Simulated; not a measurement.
# Sn2As4Zn2, PBE: a self-consistent calculation at fixed positions

Program: an electronic-structure code (development build), plane waves with its own PAW datasets. The cell is strained, with displaced atoms. It was generated, and needn't be a real material.

## Input

Lengths are in Å, energies in eV and positions fractional. Keys for the starting density, mixing and convergence are left out.

```yaml
crystal:
  lattice:
    - [-0.050433, 6.023155, -0.062167]
    - [5.958363, -0.050433, 0.019741]
    - [2.934224, 3.048528, -6.027837]
  atoms:
    - { symbol: Sn, position: [0.485493, 0.48726, 0.014627] }
    - { symbol: Sn, position: [0.258423, 0.761249, 0.497598] }
    - { symbol: As, position: [0.37832, 0.363261, 0.755467] }
    - { symbol: As, position: [0.644321, 0.134719, 0.242622] }
    - { symbol: As, position: [0.881807, 0.894577, 0.745905] }
    - { symbol: As, position: [0.111373, 0.623212, 0.250199] }
    - { symbol: Zn, position: [0.995172, 0.008554, 0.000914] }
    - { symbol: Zn, position: [0.743353, 0.243965, 0.505508] }
kpoints:
  mp_grid: { grid: [4, 4, 3], shift: [0.5, 0.0, 0.5] }
magnetization:
  spin_polarized: false
scf:
  occupations: { method: cold, width: 0.2108 }
  lower_state_search: "off"
hamiltonian:
  pseudopotentials: { kind: paw }
  xc: pbe
basis:
  ecutwfc: 420
```

## Result

- Free energy: -38112.3598 eV per cell, -4764.0450 eV per atom (its zero depends on the PAW datasets)
- Energy extrapolated to zero smearing: -38112.3598 eV per cell
- Valence electrons: 112
- k-points at the start of the run: 24
- Spin: not polarised

Electrons near each atom are the smooth valence density's integral over a sphere (radii in Å: Sn 1.40, As 1.40, Zn 1.40). The spheres may overlap, only waves up to 11 Å⁻¹ are summed, and the values aren't ionic charges.

| Atom | Electrons |
|---|---|
| Sn 1 | 12.32 |
| Sn 2 | 12.28 |
| As 3 | 14.10 |
| As 4 | 14.15 |
| As 5 | 14.07 |
| As 6 | 14.09 |
| Zn 7 | 11.25 |
| Zn 8 | 11.24 |

Long-wave Fourier components of the smooth valence density, as its integral over the cell times exp(-iG·r), in electrons:

| h k l | d, Å | Re | Im |
|---|---|---|---|
| 0 0 1 | 6.006 | 0.68 | -0.92 |
| 1 0 1 | 5.428 | 0.70 | -0.64 |
| 0 1 0 | 5.351 | 1.42 | -3.11 |
| 1 0 0 | 5.339 | 0.27 | 0.08 |
| 0 1 1 | 5.324 | -0.47 | 0.12 |
| 1 -1 0 | 4.271 | -0.07 | 0.38 |
| 1 1 1 | 4.200 | -0.01 | 2.15 |
| 1 -1 1 | 3.513 | 36.1 | 44.1 |
| 1 1 2 | 3.458 | 34.8 | -44.9 |
| 1 -1 -1 | 3.450 | 35.7 | -41.7 |
| 1 1 0 | 3.426 | 37.9 | 44.2 |
| 1 0 2 | 3.366 | 0.07 | -0.58 |
| 0 1 -1 | 3.333 | -2.28 | -4.66 |
| 0 1 2 | 3.313 | -0.49 | 0.64 |

This state isn't known to be the ground state.
